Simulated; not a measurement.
# PbTiO3, a composed functional: a self-consistent calculation at fixed positions

Program: an electronic-structure code (development build), plane waves with its own PAW datasets. The cell matches entry 2107525 of the Crystallography Open Database, at 0.975 times its volume per atom.

## Input

Lengths are in Å, energies in eV and positions fractional. Keys for the starting density, mixing and convergence are left out.

```yaml
crystal:
  lattice:
    - [3.90120552, 0.0, 0.0]
    - [0.0, 3.90120552, 0.0]
    - [0.0, 0.0, 4.03448853]
  atoms:
    - { symbol: Pb, position: [0.0, 0.0, 0.0] }
    - { symbol: Ti, position: [0.5, 0.5, 0.5284] }
    - { symbol: O, position: [0.5, 0.5, 0.084] }
    - { symbol: O, position: [0.5, 0.0, 0.582] }
    - { symbol: O, position: [0.0, 0.5, 0.582] }
kpoints:
  mp_grid: { grid: [5, 5, 5], shift: [0.5, 0.5, 0.0] }
magnetization:
  spin_polarized: false
scf:
  occupations: { method: fermi_dirac }
  lower_state_search: "off"
hamiltonian:
  pseudopotentials: { kind: paw }
  xc: { exchange: { b88: 0.41, rpw86: 0.59 }, correlation: lda }
basis:
  ecutwfc: 420
```

## Result

- Free energy: -16350.0416 eV per cell, -3270.0083 eV per atom (its zero depends on the PAW datasets)
- Energy extrapolated to zero smearing: -16350.0416 eV per cell
- Valence electrons: 44
- k-points at the start of the run: 18
- Spin: not polarised

Electrons near each atom are the smooth valence density's integral over a sphere (radii in Å: Pb 1.40, Ti 1.40, O 0.95). The spheres may overlap, only waves up to 11 Å⁻¹ are summed, and the values aren't ionic charges.

| Atom | Electrons |
|---|---|
| Pb 1 | 11.84 |
| Ti 2 | 12.07 |
| O 3 | 5.76 |
| O 4 | 5.77 |
| O 5 | 5.77 |

Long-wave Fourier components of the smooth valence density, as its integral over the cell times exp(-iG·r), in electrons:

| h k l | d, Å | Re | Im |
|---|---|---|---|
| 0 0 1 | 4.035 | -3.64 | 3.99 |
| 0 1 0 | 3.901 | -4.39 | 0.00 |
| 1 0 0 | 3.901 | -4.39 | 0.00 |
| 0 1 1 | 2.804 | 9.91 | 0.98 |
| 0 1 -1 | 2.804 | 9.91 | -0.98 |
| 1 0 1 | 2.804 | 9.91 | 0.98 |
| 1 0 -1 | 2.804 | 9.91 | -0.98 |
| 1 1 0 | 2.759 | 9.22 | 0.00 |
| 1 -1 0 | 2.759 | 9.22 | 0.00 |
| 1 1 1 | 2.277 | 9.23 | -4.44 |
| 1 1 -1 | 2.277 | 9.23 | 4.44 |
| 1 -1 1 | 2.277 | 9.23 | -4.44 |
| 1 -1 -1 | 2.277 | 9.23 | 4.44 |
| 0 0 2 | 2.017 | 13.6 | -9.82 |

This state isn't known to be the ground state.
